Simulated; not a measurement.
# P2Zn2S8Li4, PBE: a self-consistent calculation at fixed positions

Program: an electronic-structure code (development build), plane waves with its own PAW datasets. The cell is a known structure type with other elements put in, at an estimated volume. It was generated, and needn't be a real material.

## Input

Lengths are in Å, energies in eV and positions fractional. Keys for the starting density, mixing and convergence are left out.

```yaml
crystal:
  lattice:
    - [6.202941, 0.0, 0.0]
    - [0.0, 6.514436, 0.0]
    - [-0.095505, 0.0, 7.816744]
  atoms:
    - { symbol: P, position: [0.8108, 0.3221, 0.0222] }
    - { symbol: P, position: [0.3108, 0.6779, 0.5222] }
    - { symbol: Zn, position: [0.3098, 0.1776, 0.7667] }
    - { symbol: Zn, position: [0.8098, 0.8224, 0.2667] }
    - { symbol: S, position: [0.1709, 0.3152, 0.0132] }
    - { symbol: S, position: [0.6709, 0.6848, 0.5132] }
    - { symbol: S, position: [0.6824, 0.1812, 0.7831] }
    - { symbol: S, position: [0.1824, 0.8188, 0.2831] }
    - { symbol: S, position: [0.6945, 0.648, 0.0291] }
    - { symbol: S, position: [0.1945, 0.352, 0.5291] }
    - { symbol: S, position: [0.6965, 0.1572, 0.2561] }
    - { symbol: S, position: [0.1965, 0.8428, 0.7561] }
    - { symbol: Li, position: [0.307, 0.173, 0.287] }
    - { symbol: Li, position: [0.807, 0.827, 0.787] }
    - { symbol: Li, position: [0.314, 0.672, 0.995] }
    - { symbol: Li, position: [0.814, 0.328, 0.495] }
kpoints:
  mp_grid: { grid: [3, 3, 3], shift: [0.0, 0.0, 0.5] }
magnetization:
  spin_polarized: false
scf:
  occupations: { method: fermi_dirac }
  lower_state_search: "off"
hamiltonian:
  pseudopotentials: { kind: paw }
  xc: pbe
basis:
  ecutwfc: 420
```

## Result

- Free energy: -16195.5325 eV per cell, -1012.2208 eV per atom (its zero depends on the PAW datasets)
- Energy extrapolated to zero smearing: -16195.4357 eV per cell
- Valence electrons: 94
- k-points at the start of the run: 10
- Spin: not polarised

Electrons near each atom are the smooth valence density's integral over a sphere (radii in Å: P 1.39, Zn 1.40, S 1.32, Li 1.40). The spheres may overlap, only waves up to 11 Å⁻¹ are summed, and the values aren't ionic charges.

| Atom | Electrons |
|---|---|
| P 1 | 4.68 |
| P 2 | 4.68 |
| Zn 3 | 11.57 |
| Zn 4 | 11.57 |
| S 5 | 5.39 |
| S 6 | 5.39 |
| S 7 | 5.38 |
| S 8 | 5.38 |
| S 9 | 5.42 |
| S 10 | 5.42 |
| S 11 | 5.42 |
| S 12 | 5.42 |
| Li 13 | 2.91 |
| Li 14 | 2.91 |
| Li 15 | 2.91 |
| Li 16 | 2.91 |

Long-wave Fourier components of the smooth valence density, as its integral over the cell times exp(-iG·r), in electrons:

| h k l | d, Å | Re | Im |
|---|---|---|---|
| 0 1 0 | 6.514 | 5.86 | 0.00 |
| 0 1 1 | 5.004 | 14.4 | -5.13 |
| 0 1 -1 | 5.004 | -14.4 | -5.13 |
| 1 0 -1 | 4.888 | -16.2 | 9.01 |
| 1 0 1 | 4.830 | 17.5 | -4.33 |
| 1 1 0 | 4.492 | -11.3 | 3.88 |
| 1 -1 0 | 4.492 | 11.3 | -3.88 |
| 1 1 -1 | 3.910 | -6.48 | 0.70 |
| 1 -1 -1 | 3.910 | -6.48 | 0.70 |
| 0 0 2 | 3.908 | -13.3 | 4.46 |
| 1 1 1 | 3.880 | 5.72 | -3.91 |
| 1 -1 1 | 3.880 | 5.72 | -3.91 |
| 0 1 2 | 3.352 | -24.6 | 5.92 |
| 0 1 -2 | 3.352 | -24.6 | -5.92 |

This state isn't known to be the ground state.
